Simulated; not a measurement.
# Ni2F12Pt2, PBE +U: a self-consistent calculation at fixed positions

Program: an electronic-structure code (development build), plane waves with its own PAW datasets. The cell matches entry 1536617 of the Crystallography Open Database, at 0.989 times its volume per atom.

## Input

Lengths are in Å, energies in eV and positions fractional. Keys for the starting density, mixing and convergence are left out.

```yaml
crystal:
  lattice:
    - [2.45550303, -1.41768692, 9.08486314]
    - [-2.45550303, 1.41768692, 4.54243157]
    - [2.45550303, 4.25306075, 0.0]
  atoms:
    - { symbol: Ni, position: [0.0, 0.5, 0.5], spin: -0.05 }
    - { symbol: Ni, position: [0.5, 0.5, 0.0], spin: -0.05 }
    - { symbol: F, position: [0.062, 0.627, 0.18] }
    - { symbol: F, position: [0.562, 0.627, 0.68] }
    - { symbol: F, position: [0.2545, 0.242, 0.6275] }
    - { symbol: F, position: [0.7545, 0.242, 0.1275] }
    - { symbol: F, position: [0.4345, 0.882, 0.1925] }
    - { symbol: F, position: [0.9345, 0.882, 0.6925] }
    - { symbol: F, position: [0.438, 0.373, 0.32] }
    - { symbol: F, position: [0.938, 0.373, 0.82] }
    - { symbol: F, position: [0.2455, 0.758, 0.8725] }
    - { symbol: F, position: [0.7455, 0.758, 0.3725] }
    - { symbol: F, position: [0.0655, 0.118, 0.3075] }
    - { symbol: F, position: [0.5655, 0.118, 0.8075] }
    - { symbol: Pt, position: [0.0, 0.0, 0.0] }
    - { symbol: Pt, position: [0.5, 0.0, 0.5] }
kpoints:
  mp_grid: { grid: [3, 5, 4], shift: [0.5, 0.0, 0.0] }
magnetization:
  spin_polarized: true
scf:
  occupations: { method: fermi_dirac }
  lower_state_search: "off"
hamiltonian:
  pseudopotentials: { kind: paw }
  xc: pbe
  hubbard:
    projectors: all-electron-ortho-atomic
    sites: [{ species: Ni, l: d, u_eff: 6.84 }]
basis:
  ecutwfc: 420
```

## Result

- Free energy: -46413.5032 eV per cell, -2900.8439 eV per atom (its zero depends on the PAW datasets)
- Valence electrons: 156
- Spin: collinear
- Total spin moment of the cell: about -4.0 μB

Electrons near each atom are the smooth valence density's integral over a sphere (radii in Å: Ni 1.38, F 0.96, Pt 1.40). The spheres may overlap, only waves up to 11 Å⁻¹ are summed, and the values aren't ionic charges. The spin moments are the program's own, from other spheres that don't overlap.

| Atom | Electrons | Spin moment, μB |
|---|---|---|
| Ni 1 | 17.88 | -1.74 |
| Ni 2 | 17.88 | -1.74 |
| F 3 | 6.78 | -0.02 |
| F 4 | 6.78 | -0.02 |
| F 5 | 6.78 | -0.02 |
| F 6 | 6.78 | -0.02 |
| F 7 | 6.78 | -0.02 |
| F 8 | 6.78 | -0.02 |
| F 9 | 6.78 | -0.02 |
| F 10 | 6.78 | -0.02 |
| F 11 | 6.78 | -0.02 |
| F 12 | 6.78 | -0.02 |
| F 13 | 6.78 | -0.02 |
| F 14 | 6.78 | -0.02 |
| Pt 15 | 18.03 | -0.03 |
| Pt 16 | 18.03 | -0.03 |

Long-wave Fourier components of the smooth valence density, as its integral over the cell times exp(-iG·r), in electrons:

| h k l | d, Å | Re | Im |
|---|---|---|---|
| 2 1 0 | 4.542 | -2.67 | 0.00 |
| 1 0 -1 | 4.060 | -1.56 | 0.00 |
| 0 1 0 | 4.060 | -1.56 | 0.00 |
| 1 0 1 | 4.060 | -1.56 | 0.00 |
| 1 1 1 | 3.608 | 62.1 | 0.00 |
| 2 0 0 | 3.608 | 62.1 | 0.00 |
| 1 1 -1 | 3.608 | 62.1 | 0.00 |
| 3 1 -1 | 2.659 | 36.1 | 0.00 |
| 2 2 0 | 2.659 | 36.1 | 0.00 |
| 3 1 1 | 2.659 | 36.1 | 0.00 |
| 1 -1 -1 | 2.455 | 14.2 | 0.00 |
| 0 0 2 | 2.455 | 14.2 | 0.00 |
| 1 -1 1 | 2.455 | 14.2 | 0.00 |
| 3 2 1 | 2.295 | -8.82 | 0.00 |

This state isn't known to be the ground state.
